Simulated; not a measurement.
# Ru2Cl6, r2SCAN: a self-consistent calculation at fixed positions

Program: an electronic-structure code (development build), plane waves with its own PAW datasets. The cell is a known structure type with other elements put in, at an estimated volume. It was generated, and needn't be a real material.

## Input

Lengths are in Å, energies in eV and positions fractional. Keys for the starting density, mixing and convergence are left out.

```yaml
crystal:
  lattice:
    - [6.11776521, 0.0, 0.0]
    - [-3.0588831, 5.29814452, 0.0]
    - [0.0, 0.0, 5.52677429]
  atoms:
    - { symbol: Ru, position: [0.0, 0.0, 0.0] }
    - { symbol: Ru, position: [0.0, 0.0, 0.5] }
    - { symbol: Cl, position: [0.3115, 0.3115, 0.25] }
    - { symbol: Cl, position: [0.0, 0.3115, 0.75] }
    - { symbol: Cl, position: [0.6885, 0.0, 0.25] }
    - { symbol: Cl, position: [0.6885, 0.6885, 0.75] }
    - { symbol: Cl, position: [0.0, 0.6885, 0.25] }
    - { symbol: Cl, position: [0.3115, 0.0, 0.75] }
kpoints:
  mp_grid: { grid: [4, 4, 3], shift: [0.0, 0.0, 0.0] }
magnetization:
  spin_polarized: false
scf:
  occupations: { method: fermi_dirac }
  lower_state_search: "off"
hamiltonian:
  pseudopotentials: { kind: paw }
  xc: r2scan
basis:
  ecutwfc: 500
```

## Result

- Free energy: -18288.5807 eV per cell, -2286.0726 eV per atom (its zero depends on the PAW datasets)
- Energy extrapolated to zero smearing: -18288.4867 eV per cell
- Valence electrons: 74
- k-points at the start of the run: 8
- Spin: not polarised

Electrons near each atom are the smooth valence density's integral over a sphere (radii in Å: Ru 1.40, Cl 1.28). The spheres may overlap, only waves up to 11 Å⁻¹ are summed, and the values aren't ionic charges.

| Atom | Electrons |
|---|---|
| Ru 1 | 15.32 |
| Ru 2 | 15.32 |
| Cl 3 | 6.27 |
| Cl 4 | 6.27 |
| Cl 5 | 6.27 |
| Cl 6 | 6.27 |
| Cl 7 | 6.27 |
| Cl 8 | 6.27 |

Long-wave Fourier components of the smooth valence density, as the integral over the cell of the density times exp(-iG·r), in electrons:

| h k l | d, Å | Re | Im |
|---|---|---|---|
| 0 1 0 | 5.298 | 29.2 | 0.00 |
| 1 -1 0 | 5.298 | 29.2 | 0.00 |
| 1 0 0 | 5.298 | 29.2 | 0.00 |
| 1 1 0 | 3.059 | 9.10 | 0.00 |
| 1 -2 0 | 3.059 | 9.10 | 0.00 |
| 2 -1 0 | 3.059 | 9.10 | 0.00 |
| 0 0 2 | 2.763 | -0.77 | 0.00 |
| 1 1 1 | 2.676 | 14.6 | 0.00 |
| 1 1 -1 | 2.676 | -14.6 | 0.00 |
| 1 -2 1 | 2.676 | 14.6 | 0.00 |
| 1 -2 -1 | 2.676 | -14.6 | 0.00 |
| 2 -1 1 | 2.676 | -14.6 | 0.00 |
| 2 -1 -1 | 2.676 | 14.6 | 0.00 |
| 0 2 0 | 2.649 | 14.1 | 0.00 |

This state isn't known to be the ground state.
